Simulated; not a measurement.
# MgPbF6Sn, PBE0: a self-consistent calculation at fixed positions

Program: an electronic-structure code (development build), plane waves with its own PAW datasets. The cell is a crystal's, with a point defect. It was generated, and needn't be a real material.

## Input

Lengths are in Å, energies in eV and positions fractional. Keys for the starting density, mixing and convergence are left out.

```yaml
crystal:
  lattice:
    - [2.782003, 4.876587, -0.028912]
    - [-2.63349, 4.790844, -0.041978]
    - [-2.671413, 1.532086, 4.875491]
  atoms:
    - { symbol: Mg, position: [0.023594, 0.00266, 0.971195] }
    - { symbol: Pb, position: [0.544304, 0.934278, 0.529095] }
    - { symbol: F, position: [0.237061, 0.824523, 0.769789] }
    - { symbol: F, position: [0.912697, 0.43352, 0.785545] }
    - { symbol: F, position: [0.636708, 0.113443, 0.756029] }
    - { symbol: F, position: [0.738878, 0.264292, 0.185096] }
    - { symbol: F, position: [0.105377, 0.490747, 0.270535] }
    - { symbol: F, position: [0.386338, 0.829297, 0.240886] }
    - { symbol: Sn, position: [0.79301, 0.522339, 0.291899] }
kpoints:
  mp_grid: { grid: [2, 3, 2], shift: [0, 0, 0] }
magnetization:
  spin_polarized: false
scf:
  occupations: { method: cold, width: 0.2361 }
hamiltonian:
  pseudopotentials: { kind: paw }
  xc: pbe0
basis:
  ecutwfc: 420
```

## Result

The hybrid ran on the mesh above. Its free energy and density were then corrected to a 4×5×4 mesh, by adding the change that a PBE run showed between the two meshes.

- Free energy: -24708.4013 eV per cell, -2745.3779 eV per atom (its zero depends on the PAW datasets)
- Valence electrons: 80
- k-points at the start of the run: 8
- Spin: not polarised

Electrons near each atom are the smooth valence density's integral over a sphere (radii in Å: Mg 1.40, Pb 1.40, F 0.96, Sn 1.40). The spheres may overlap, only waves up to 11 Å⁻¹ are summed, and the values aren't ionic charges.

| Atom | Electrons |
|---|---|
| Mg 1 | 9.84 |
| Pb 2 | 12.11 |
| F 3 | 6.76 |
| F 4 | 6.85 |
| F 5 | 6.76 |
| F 6 | 6.80 |
| F 7 | 6.99 |
| F 8 | 6.88 |
| Sn 9 | 13.53 |

Long-wave Fourier components of the smooth valence density, as its integral over the cell times exp(-iG·r), in electrons:

| h k l | d, Å | Re | Im |
|---|---|---|---|
| 0 0 1 | 4.893 | -0.54 | -6.48 |
| 1 1 0 | 4.610 | -1.44 | -16.4 |
| 1 0 0 | 4.547 | 2.58 | 11.8 |
| 0 1 1 | 4.428 | 2.82 | 12.1 |
| 1 0 -1 | 4.015 | 10.7 | -2.64 |
| 1 1 1 | 4.008 | 11.1 | 4.27 |
| 0 1 0 | 3.956 | 4.75 | 2.80 |
| 1 1 -1 | 2.944 | 25.7 | -3.40 |
| 1 0 1 | 2.909 | 17.0 | -2.95 |
| 0 1 2 | 2.867 | 17.4 | -4.62 |
| 2 1 0 | 2.807 | 7.43 | -8.41 |
| 1 2 1 | 2.731 | -2.82 | -3.75 |
| 1 -1 -1 | 2.707 | 8.88 | -4.24 |
| 1 0 -2 | 2.506 | -3.15 | -12.2 |

This state isn't known to be the ground state.
